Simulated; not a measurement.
# H3Ni4Se8, PBE +U: a self-consistent calculation at fixed positions

Program: an electronic-structure code (development build), plane waves with its own PAW datasets. The cell is a crystal's, with a point defect. It was generated, and needn't be a real material.

## Input

Lengths are in Å, energies in eV and positions fractional. Keys for the starting density, mixing and convergence are left out.

```yaml
crystal:
  lattice:
    - [5.215614, 0.000234, -0.00141]
    - [0.000234, 5.218108, -0.001932]
    - [-0.002818, -0.00386, 10.422638]
  atoms:
    - { symbol: H, position: [0.996842, 0.994978, 0.000294], spin: 0.0 }
    - { symbol: H, position: [0.003231, 0.01007, 0.502349], spin: 0.0 }
    - { symbol: H, position: [0.966813, 0.999269, 0.252596], spin: 0.0 }
    - { symbol: Ni, position: [0.003797, 0.494133, 0.999766], spin: 2.0 }
    - { symbol: Ni, position: [0.509418, 0.012378, 0.005987], spin: 2.0 }
    - { symbol: Ni, position: [0.995345, 0.503431, 0.498909], spin: 2.0 }
    - { symbol: Ni, position: [0.504861, 0.005143, 0.497977], spin: 2.0 }
    - { symbol: Se, position: [0.252985, 0.265365, 0.129759], spin: 0.0 }
    - { symbol: Se, position: [0.257255, 0.759247, 0.878457], spin: 0.0 }
    - { symbol: Se, position: [0.749821, 0.739503, 0.129493], spin: 0.0 }
    - { symbol: Se, position: [0.738632, 0.266173, 0.865538], spin: 0.0 }
    - { symbol: Se, position: [0.250698, 0.740023, 0.373621], spin: 0.0 }
    - { symbol: Se, position: [0.277635, 0.250078, 0.632773], spin: 0.0 }
    - { symbol: Se, position: [0.750243, 0.267495, 0.383228], spin: 0.0 }
    - { symbol: Se, position: [0.749752, 0.763723, 0.63111], spin: 0.0 }
  symmetry: { detect: false, time_reversal: true }
kpoints:
  mp_grid: { grid: [4, 4, 2], shift: [0.0, 0.0, 0.5] }
magnetization:
  spin_polarized: true
scf:
  occupations: { method: fermi_dirac, width: 0.0249 }
  lower_state_search: "off"
hamiltonian:
  pseudopotentials: { kind: paw }
  xc: pbe
  hubbard:
    projectors: all-electron-ortho-atomic
    sites: [{ species: Ni, l: d, u: 6.45, j: 0.61 }]
total_charge: -1
basis:
  ecutwfc: 420
```

## Result

- Free energy: -67136.4964 eV per cell, -4475.7664 eV per atom (its zero depends on the PAW datasets)
- Energy extrapolated to zero smearing: -67136.4881 eV per cell
- Valence electrons: 204
- k-points at the start of the run: 16
- Spin: collinear

Electrons near each atom are the smooth valence density's integral over a sphere (radii in Å: H 0.66, Ni 1.38, Se 1.40). The spheres may overlap, only waves up to 11 Å⁻¹ are summed, and the values aren't ionic charges. The spin moments are the program's own, from other spheres that don't overlap.

| Atom | Electrons | Spin moment, μB |
|---|---|---|
| H 1 | 0.45 | 0.00 |
| H 2 | 0.45 | 0.00 |
| H 3 | 0.46 | 0.02 |
| Ni 4 | 17.99 | 0.89 |
| Ni 5 | 17.94 | 0.88 |
| Ni 6 | 18.05 | 0.85 |
| Ni 7 | 18.07 | 0.84 |
| Se 8 | 15.09 | 0.00 |
| Se 9 | 15.02 | 0.01 |
| Se 10 | 15.05 | 0.00 |
| Se 11 | 14.98 | -0.01 |
| Se 12 | 15.06 | -0.01 |
| Se 13 | 14.98 | -0.01 |
| Se 14 | 15.22 | 0.00 |
| Se 15 | 15.01 | 0.01 |

Long-wave Fourier components of the smooth valence density, as its integral over the cell times exp(-iG·r), in electrons:

| h k l | d, Å | Re | Im |
|---|---|---|---|
| 0 0 1 | 10.423 | -0.58 | -0.72 |
| 0 1 0 | 5.218 | -1.63 | -1.94 |
| 1 0 0 | 5.216 | -1.89 | 1.87 |
| 0 0 2 | 5.211 | 61.6 | -0.58 |
| 0 1 -1 | 4.667 | -2.41 | -2.35 |
| 1 0 -1 | 4.665 | 1.55 | 0.74 |
| 0 1 1 | 4.665 | 0.45 | 1.79 |
| 1 0 1 | 4.663 | -0.84 | -4.61 |
| 1 1 0 | 3.689 | -56.6 | 4.23 |
| 0 1 -2 | 3.689 | 0.92 | 1.60 |
| 1 -1 0 | 3.689 | -57.0 | -3.66 |
| 1 0 -2 | 3.688 | 0.60 | -0.86 |
| 0 1 2 | 3.686 | 0.32 | -3.72 |
| 1 0 2 | 3.686 | 1.38 | 2.92 |

This state isn't known to be the ground state.
